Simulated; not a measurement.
# Ca2Mo2O8, PBEsol: a self-consistent calculation at fixed positions

Program: an electronic-structure code (development build), plane waves with its own PAW datasets. The cell is strained, with displaced atoms. It was generated, and needn't be a real material.

## Input

Lengths are in Å, energies in eV and positions fractional. Keys for the starting density, mixing and convergence are left out.

```yaml
crystal:
  lattice:
    - [-2.64325493, 5.54857437, 2.63886075]
    - [2.547898, -5.54602049, 2.62620577]
    - [2.63927886, 5.54416167, -2.63354295]
  atoms:
    - { symbol: Ca, position: [0.61412116, 0.27399654, 0.87911463] }
    - { symbol: Ca, position: [0.39199177, 0.76227536, 0.15262585] }
    - { symbol: Mo, position: [0.13259216, 0.25720954, 0.37933537] }
    - { symbol: Mo, position: [0.86152649, 0.7537396, 0.63587333] }
    - { symbol: O, position: [0.18346908, 0.13446753, 0.87511377] }
    - { symbol: O, position: [0.75261156, 0.37561146, 0.55205179] }
    - { symbol: O, position: [0.84098731, 0.88071781, 0.11417761] }
    - { symbol: O, position: [0.24132729, 0.61420218, 0.44357237] }
    - { symbol: O, position: [0.04002971, 0.32143481, 0.7128145] }
    - { symbol: O, position: [0.39143945, 0.16807079, 0.21778611] }
    - { symbol: O, position: [0.96534697, 0.6839964, 0.26996033] }
    - { symbol: O, position: [0.60969725, 0.83402448, 0.77711451] }
kpoints:
  mp_grid: { grid: [4, 5, 4], shift: [0.5, 0.5, 0.5] }
magnetization:
  spin_polarized: false
scf:
  occupations: { method: fermi_dirac, width: 0.0946 }
  lower_state_search: "off"
hamiltonian:
  pseudopotentials: { kind: paw }
  xc: pbesol
basis:
  ecutwfc: 420
```

## Result

- Free energy: -17877.4850 eV per cell, -1489.7904 eV per atom (its zero depends on the PAW datasets)
- Energy extrapolated to zero smearing: -17877.4850 eV per cell
- Valence electrons: 96
- k-points at the start of the run: 40
- Spin: not polarised

Electrons near each atom are the smooth valence density's integral over a sphere (radii in Å: Ca 1.40, Mo 1.40, O 0.95). The spheres may overlap, only waves up to 11 Å⁻¹ are summed, and the values aren't ionic charges.

| Atom | Electrons |
|---|---|
| Ca 1 | 8.54 |
| Ca 2 | 8.51 |
| Mo 3 | 14.41 |
| Mo 4 | 13.94 |
| O 5 | 5.78 |
| O 6 | 5.80 |
| O 7 | 5.84 |
| O 8 | 5.87 |
| O 9 | 5.64 |
| O 10 | 5.64 |
| O 11 | 5.57 |
| O 12 | 5.67 |

Long-wave Fourier components of the smooth valence density, as its integral over the cell times exp(-iG·r), in electrons:

| h k l | d, Å | Re | Im |
|---|---|---|---|
| 1 -1 1 | 5.546 | 1.30 | -0.75 |
| 1 0 0 | 4.758 | 10.0 | -0.09 |
| 0 1 -1 | 4.755 | 10.1 | 0.84 |
| 1 -1 0 | 4.699 | 8.64 | -0.33 |
| 0 0 1 | 4.697 | -6.79 | -0.30 |
| 1 0 -1 | 3.731 | 2.61 | 0.59 |
| 0 1 0 | 3.659 | -0.22 | -0.52 |
| 2 -1 0 | 3.098 | 28.2 | 1.81 |
| 0 1 -2 | 3.094 | -28.8 | -1.97 |
| 1 0 1 | 3.055 | -27.6 | 1.25 |
| 1 -2 1 | 3.054 | 25.3 | 2.64 |
| 2 -1 1 | 3.027 | -6.79 | -1.29 |
| 1 -2 2 | 3.025 | -6.30 | -0.10 |
| 2 -2 1 | 3.012 | 5.81 | -0.34 |

This state isn't known to be the ground state.
